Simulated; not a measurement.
# Ca2Ge2Sn2B, r2SCAN: a self-consistent calculation at fixed positions

Program: an electronic-structure code (development build), plane waves with its own PAW datasets. The cell is a crystal's, with a point defect. It was generated, and needn't be a real material.

## Input

Lengths are in Å, energies in eV and positions fractional. Keys for the starting density, mixing and convergence are left out.

```yaml
crystal:
  lattice:
    - [4.89568, -0.005368, -0.000851]
    - [-2.452488, 4.218579, 0.017057]
    - [-0.001395, 0.031468, 8.021515]
  atoms:
    - { symbol: Ca, position: [0.986331, 0.976475, 0.243263] }
    - { symbol: Ca, position: [0.002697, 0.002362, 0.742258] }
    - { symbol: Ge, position: [0.337851, 0.647141, 0.039444] }
    - { symbol: Ge, position: [0.665682, 0.34126, 0.549282] }
    - { symbol: Sn, position: [0.334957, 0.65644, 0.456126] }
    - { symbol: Sn, position: [0.658142, 0.31562, 0.954512] }
    - { symbol: B, position: [0.31877, 0.652117, 0.790111] }
kpoints:
  mp_grid: { grid: [4, 4, 3], shift: [0.5, 0.5, 0.0] }
magnetization:
  spin_polarized: false
scf:
  occupations: { method: fermi_dirac }
  lower_state_search: "off"
hamiltonian:
  pseudopotentials: { kind: paw }
  xc: r2scan
basis:
  ecutwfc: 500
```

## Result

- Free energy: -24482.3000 eV per cell, -3497.4714 eV per atom (its zero depends on the PAW datasets)
- Energy extrapolated to zero smearing: -24482.2276 eV per cell
- Valence electrons: 79
- k-points at the start of the run: 24
- Spin: not polarised

Electrons near each atom are the smooth valence density's integral over a sphere (radii in Å: Ca 1.40, Ge 1.40, Sn 1.40, B 1.15). The spheres may overlap, only waves up to 11 Å⁻¹ are summed, and the values aren't ionic charges.

| Atom | Electrons |
|---|---|
| Ca 1 | 8.37 |
| Ca 2 | 8.48 |
| Ge 3 | 13.10 |
| Ge 4 | 12.77 |
| Sn 5 | 12.20 |
| Sn 6 | 12.20 |
| B 7 | 2.51 |

Long-wave Fourier components of the smooth valence density, as its integral over the cell times exp(-iG·r), in electrons:

| h k l | d, Å | Re | Im |
|---|---|---|---|
| 0 0 1 | 8.021 | 0.80 | 3.57 |
| 1 -1 0 | 4.238 | -6.42 | 2.47 |
| 1 0 0 | 4.230 | -9.46 | -1.51 |
| 0 1 0 | 4.216 | -10.1 | 1.27 |
| 0 0 2 | 4.011 | 20.6 | -1.39 |
| 1 -1 -1 | 3.754 | -8.67 | 5.01 |
| 1 0 1 | 3.747 | -8.23 | -3.59 |
| 0 1 1 | 3.744 | 9.59 | 0.53 |
| 1 -1 1 | 3.740 | 7.65 | 1.59 |
| 1 0 -1 | 3.736 | 6.48 | -1.41 |
| 0 1 -1 | 3.720 | -8.80 | 2.03 |
| 1 -1 -2 | 2.919 | -21.9 | 2.10 |
| 0 1 2 | 2.917 | -26.8 | -1.58 |
| 1 0 2 | 2.916 | -24.2 | -0.54 |

This state isn't known to be the ground state.
